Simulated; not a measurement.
# K2As2Fe2, PBEsol: a self-consistent calculation at fixed positions

Program: an electronic-structure code (development build), plane waves with its own PAW datasets. The cell is a known structure type with other elements put in, at an estimated volume. It was generated, and needn't be a real material.

## Input

Lengths are in Å, energies in eV and positions fractional. Keys for the starting density, mixing and convergence are left out.

```yaml
crystal:
  lattice:
    - [3.80635937, 0.0, 0.0]
    - [-1.90317919, 3.29640794, 0.0]
    - [0.0, 0.0, 11.91574535]
  atoms:
    - { symbol: K, position: [0.3333, 0.6667, 0.0] }
    - { symbol: K, position: [0.6666, 0.3333, 0.5] }
    - { symbol: As, position: [0.3333, 0.6667, 0.6709] }
    - { symbol: As, position: [0.6666, 0.3333, 0.1709] }
    - { symbol: Fe, position: [0.0, 0.0, 0.2742] }
    - { symbol: Fe, position: [0.0, 0.0, 0.7742] }
kpoints:
  mp_grid: { grid: [6, 6, 2], shift: [0.0, 0.0, 0.5] }
magnetization:
  spin_polarized: false
scf:
  occupations: { method: fermi_dirac, width: 0.0158 }
  lower_state_search: "off"
hamiltonian:
  pseudopotentials: { kind: paw }
  xc: pbesol
basis:
  ecutwfc: 420
```

## Result

- Free energy: -21551.6518 eV per cell, -3591.9420 eV per atom (its zero depends on the PAW datasets)
- Energy extrapolated to zero smearing: -21551.6474 eV per cell
- Valence electrons: 80
- k-points at the start of the run: 21
- Spin: not polarised

Electrons near each atom are the smooth valence density's integral over a sphere (radii in Å: K 1.40, As 1.40, Fe 1.40). The spheres may overlap, only waves up to 11 Å⁻¹ are summed, and the values aren't ionic charges.

| Atom | Electrons |
|---|---|
| K 1 | 7.92 |
| K 2 | 7.92 |
| As 3 | 14.03 |
| As 4 | 14.03 |
| Fe 5 | 15.30 |
| Fe 6 | 15.30 |

Long-wave Fourier components of the smooth valence density, as its integral over the cell times exp(-iG·r), in electrons:

| h k l | d, Å | Re | Im |
|---|---|---|---|
| 0 0 2 | 5.958 | -27.6 | -13.9 |
| 0 1 0 | 3.296 | 7.87 | 0.00 |
| 1 -1 0 | 3.296 | 7.86 | -0.01 |
| 1 0 0 | 3.296 | 7.86 | -0.01 |
| 0 1 1 | 3.177 | -15.9 | 0.56 |
| 0 1 -1 | 3.177 | 15.9 | 0.56 |
| 1 -1 1 | 3.177 | -15.9 | 0.56 |
| 1 -1 -1 | 3.177 | 15.9 | 0.57 |
| 1 0 1 | 3.177 | 15.9 | -0.56 |
| 1 0 -1 | 3.177 | -15.9 | -0.57 |
| 0 0 4 | 2.979 | 20.5 | 5.33 |
| 0 1 2 | 2.884 | -20.9 | 14.8 |
| 0 1 -2 | 2.884 | -20.9 | -14.8 |
| 1 0 2 | 2.884 | -20.9 | 14.8 |

This state isn't known to be the ground state.
